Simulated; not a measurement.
# NiO4H4, PBE: a self-consistent calculation at fixed positions

Program: an electronic-structure code (development build), plane waves with its own PAW datasets. The system is an isolated atom, molecule or cluster in a periodic box.

## Input

Lengths are in Å, energies in eV and positions fractional. Keys for the starting density, mixing and convergence are left out.

```yaml
crystal:
  lattice:
    - [10.791148, 0.0, 0.0]
    - [0.0, 11.975901, 0.0]
    - [0.0, 0.0, 11.124846]
  atoms:
    - { symbol: Ni, position: [0.449385503, 0.496538244, 0.452825196], spin: 2 }
    - { symbol: O, position: [0.608674427, 0.464799496, 0.463221534] }
    - { symbol: H, position: [0.646514806, 0.473532668, 0.541189352] }
    - { symbol: O, position: [0.353485194, 0.380739982, 0.416360367] }
    - { symbol: H, position: [0.35672335, 0.318515578, 0.477444025] }
    - { symbol: O, position: [0.417562516, 0.604947891, 0.34288216] }
    - { symbol: H, position: [0.470718951, 0.681484422, 0.354098858] }
    - { symbol: O, position: [0.396424971, 0.552252105, 0.59658887] }
    - { symbol: H, position: [0.457197597, 0.561401934, 0.65711784] }
kpoints:
  mp_grid: { grid: [1, 1, 1], shift: [0.0, 0.0, 0.0] }
magnetization:
  spin_polarized: true
scf:
  occupations: { method: fermi_dirac }
hamiltonian:
  pseudopotentials: { kind: paw }
  xc: pbe
basis:
  ecutwfc: 420
```

## Result

- Free energy: -8167.5458 eV per cell, -907.5051 eV per atom (its zero depends on the PAW datasets)
- Energy extrapolated to zero smearing: -8167.5057 eV per cell
- Valence electrons: 46
- k-points at the start of the run: 1
- Spin: collinear
- Total spin moment of the cell: about 3.7 μB

Electrons near each atom are the smooth valence density's integral over a sphere (radii in Å: Ni 1.38, O 0.95, H 0.66). The spheres may overlap, only waves up to 11 Å⁻¹ are summed, and the values aren't ionic charges. The spin moments are the program's own, from other spheres that don't overlap.

| Atom | Electrons | Spin moment, μB |
|---|---|---|
| Ni 1 | 18.79 | 1.82 |
| O 2 | 5.79 | 0.14 |
| H 3 | 1.06 | 0.00 |
| O 4 | 5.73 | 0.18 |
| H 5 | 0.95 | 0.00 |
| O 6 | 5.63 | 0.22 |
| H 7 | 0.79 | 0.00 |
| O 8 | 5.77 | 0.14 |
| H 9 | 1.11 | 0.00 |

Long-wave Fourier components of the smooth valence density, as its integral over the cell times exp(-iG·r), in electrons:

| h k l | d, Å | Re | Im |
|---|---|---|---|
| 0 1 0 | 11.976 | -40.6 | 0.00 |
| 0 0 1 | 11.125 | -38.5 | -11.0 |
| 1 0 0 | 10.791 | -37.3 | -13.5 |
| 0 1 1 | 8.151 | 34.2 | 10.5 |
| 0 1 -1 | 8.151 | 34.8 | -6.97 |
| 1 1 0 | 8.017 | 33.6 | 9.46 |
| 1 -1 0 | 8.017 | 33.1 | 12.1 |
| 1 0 1 | 7.746 | 27.7 | 19.3 |
| 1 0 -1 | 7.746 | 34.8 | 1.17 |
| 1 1 1 | 6.504 | -26.1 | -15.2 |
| 1 1 -1 | 6.504 | -30.0 | -1.91 |
| 1 -1 1 | 6.504 | -26.0 | -15.8 |
| 1 -1 -1 | 6.504 | -31.6 | 0.19 |
| 0 2 0 | 5.988 | 28.1 | -0.44 |

This state isn't known to be the ground state.
